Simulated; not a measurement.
# Lu3K3S6, r2SCAN: a self-consistent calculation at fixed positions

Program: an electronic-structure code (development build), plane waves with its own PAW datasets. The cell is a slab in vacuum. It was generated, and needn't be a real material.

## Input

Lengths are in Å, energies in eV and positions fractional. Keys for the starting density, mixing and convergence are left out.

```yaml
crystal:
  lattice:
    - [7.498542, 0.0, 0.0]
    - [1.0214, -3.702655, 0.0]
    - [0.0, 0.0, 25.94817689]
  atoms:
    - { symbol: Lu, position: [0.468751, 0.454568, 0.327576] }
    - { symbol: Lu, position: [0.453389, 0.004202, 0.46209735] }
    - { symbol: Lu, position: [0.370518, 0.539996, 0.58064836] }
    - { symbol: K, position: [0.90559, 0.696345, 0.38090155] }
    - { symbol: K, position: [0.894646, 0.301482, 0.51628637] }
    - { symbol: K, position: [0.856158, 0.749426, 0.6413173] }
    - { symbol: S, position: [0.62754, 0.357997, 0.40964148] }
    - { symbol: S, position: [0.570599, 0.868812, 0.54473044] }
    - { symbol: S, position: [0.496785, 0.495404, 0.672424] }
    - { symbol: S, position: [0.283272, 0.074188, 0.34821933] }
    - { symbol: S, position: [0.228701, 0.585445, 0.48571313] }
    - { symbol: S, position: [0.151612, 0.112298, 0.61007238] }
kpoints:
  mp_grid: { grid: [3, 5, 1], shift: [0.0, 0.0, 0.0] }
magnetization:
  spin_polarized: false
scf:
  occupations: { method: fermi_dirac, width: 0.0343 }
  lower_state_search: "off"
hamiltonian:
  pseudopotentials: { kind: paw }
  xc: r2scan
efield:
  axis: 3
  dipole_correction: true
basis:
  ecutwfc: 500
```

## Result

- Free energy: -54310.4357 eV per cell, -4525.8696 eV per atom (its zero depends on the PAW datasets)
- Energy extrapolated to zero smearing: -54310.4193 eV per cell
- Valence electrons: 138
- k-points at the start of the run: 8
- Spin: not polarised

Electrons near each atom are the smooth valence density's integral over a sphere (radii in Å: Lu 1.40, K 1.40, S 1.32). The spheres may overlap, only waves up to 11 Å⁻¹ are summed, and the values aren't ionic charges.

| Atom | Electrons |
|---|---|
| Lu 1 | 23.08 |
| Lu 2 | 23.14 |
| Lu 3 | 23.11 |
| K 4 | 7.87 |
| K 5 | 7.88 |
| K 6 | 7.86 |
| S 7 | 5.60 |
| S 8 | 5.68 |
| S 9 | 5.10 |
| S 10 | 5.54 |
| S 11 | 5.50 |
| S 12 | 5.42 |

Long-wave Fourier components of the smooth valence density, as its integral over the cell times exp(-iG·r), in electrons:

| h k l | d, Å | Re | Im |
|---|---|---|---|
| 0 0 1 | 25.948 | -106 | -11.8 |
| 0 0 2 | 12.974 | 37.0 | 7.10 |
| 0 0 3 | 8.649 | 14.1 | 10.4 |
| 1 0 0 | 7.229 | -53.9 | -21.4 |
| 1 0 1 | 6.963 | 39.3 | 33.5 |
| 1 0 -1 | 6.963 | 39.2 | 1.61 |
| 0 0 4 | 6.487 | -19.7 | -20.9 |
| 1 0 2 | 6.315 | -15.9 | -23.9 |
| 1 0 -2 | 6.315 | -5.01 | 5.79 |
| 1 0 3 | 5.547 | 8.97 | 0.72 |
| 1 0 -3 | 5.547 | -19.0 | 2.93 |
| 0 0 5 | 5.190 | -1.87 | 10.2 |
| 1 0 4 | 4.828 | -18.2 | 14.3 |
| 1 0 -4 | 4.828 | 15.3 | -11.5 |

This state isn't known to be the ground state.
